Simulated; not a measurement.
# RbF6TlCr2, PBE: a self-consistent calculation at fixed positions

Program: an electronic-structure code (development build), plane waves with its own PAW datasets. The cell is a known structure type with other elements put in, at an estimated volume. It was generated, and needn't be a real material.

## Input

Lengths are in Å, energies in eV and positions fractional. Keys for the starting density, mixing and convergence are left out.

```yaml
crystal:
  lattice:
    - [0.0, 4.354716, 4.354716]
    - [4.354716, 0.0, 4.354716]
    - [4.354716, 4.354716, 0.0]
  atoms:
    - { symbol: Rb, position: [0.5, 0.5, 0.5] }
    - { symbol: F, position: [0.77, 0.23, 0.23] }
    - { symbol: F, position: [0.23, 0.77, 0.23] }
    - { symbol: F, position: [0.23, 0.77, 0.77] }
    - { symbol: F, position: [0.77, 0.23, 0.77] }
    - { symbol: F, position: [0.23, 0.23, 0.77] }
    - { symbol: F, position: [0.77, 0.77, 0.23] }
    - { symbol: Tl, position: [0.0, 0.0, 0.0] }
    - { symbol: Cr, position: [0.25, 0.25, 0.25] }
    - { symbol: Cr, position: [0.75, 0.75, 0.75] }
kpoints:
  mp_grid: { grid: [4, 4, 4], shift: [0.0, 0.0, 0.0] }
magnetization:
  spin_polarized: false
scf:
  occupations: { method: fermi_dirac, width: 0.1284 }
  lower_state_search: "off"
hamiltonian:
  pseudopotentials: { kind: paw }
  xc: pbe
basis:
  ecutwfc: 420
```

## Result

- Free energy: -26302.9280 eV per cell, -2630.2928 eV per atom (its zero depends on the PAW datasets)
- Energy extrapolated to zero smearing: -26302.0994 eV per cell
- Valence electrons: 92
- k-points at the start of the run: 8
- Spin: not polarised

Electrons near each atom are the smooth valence density's integral over a sphere (radii in Å: Rb 1.40, F 0.96, Tl 1.40, Cr 1.40). The spheres may overlap, only waves up to 11 Å⁻¹ are summed, and the values aren't ionic charges.

| Atom | Electrons |
|---|---|
| Rb 1 | 7.77 |
| F 2 | 6.73 |
| F 3 | 6.73 |
| F 4 | 6.73 |
| F 5 | 6.73 |
| F 6 | 6.73 |
| F 7 | 6.73 |
| Tl 8 | 12.09 |
| Cr 9 | 12.49 |
| Cr 10 | 12.49 |

Long-wave Fourier components of the smooth valence density, as its integral over the cell times exp(-iG·r), in electrons:

| h k l | d, Å | Re | Im |
|---|---|---|---|
| 0 0 1 | 5.028 | 8.15 | 0.00 |
| 0 1 0 | 5.028 | 8.15 | 0.00 |
| 1 0 0 | 5.028 | 8.15 | 0.00 |
| 1 1 1 | 5.028 | 8.15 | 0.00 |
| 0 1 1 | 4.355 | 6.06 | 0.00 |
| 1 0 1 | 4.355 | 6.06 | 0.00 |
| 1 1 0 | 4.355 | 6.06 | 0.00 |
| 0 1 -1 | 3.079 | 20.0 | 0.00 |
| 1 0 -1 | 3.079 | 20.0 | 0.00 |
| 1 1 2 | 3.079 | 20.0 | 0.00 |
| 1 2 1 | 3.079 | 20.0 | 0.00 |
| 1 -1 0 | 3.079 | 20.0 | 0.00 |
| 2 1 1 | 3.079 | 20.0 | 0.00 |
| 0 1 2 | 2.626 | 1.31 | 0.00 |

This state isn't known to be the ground state.
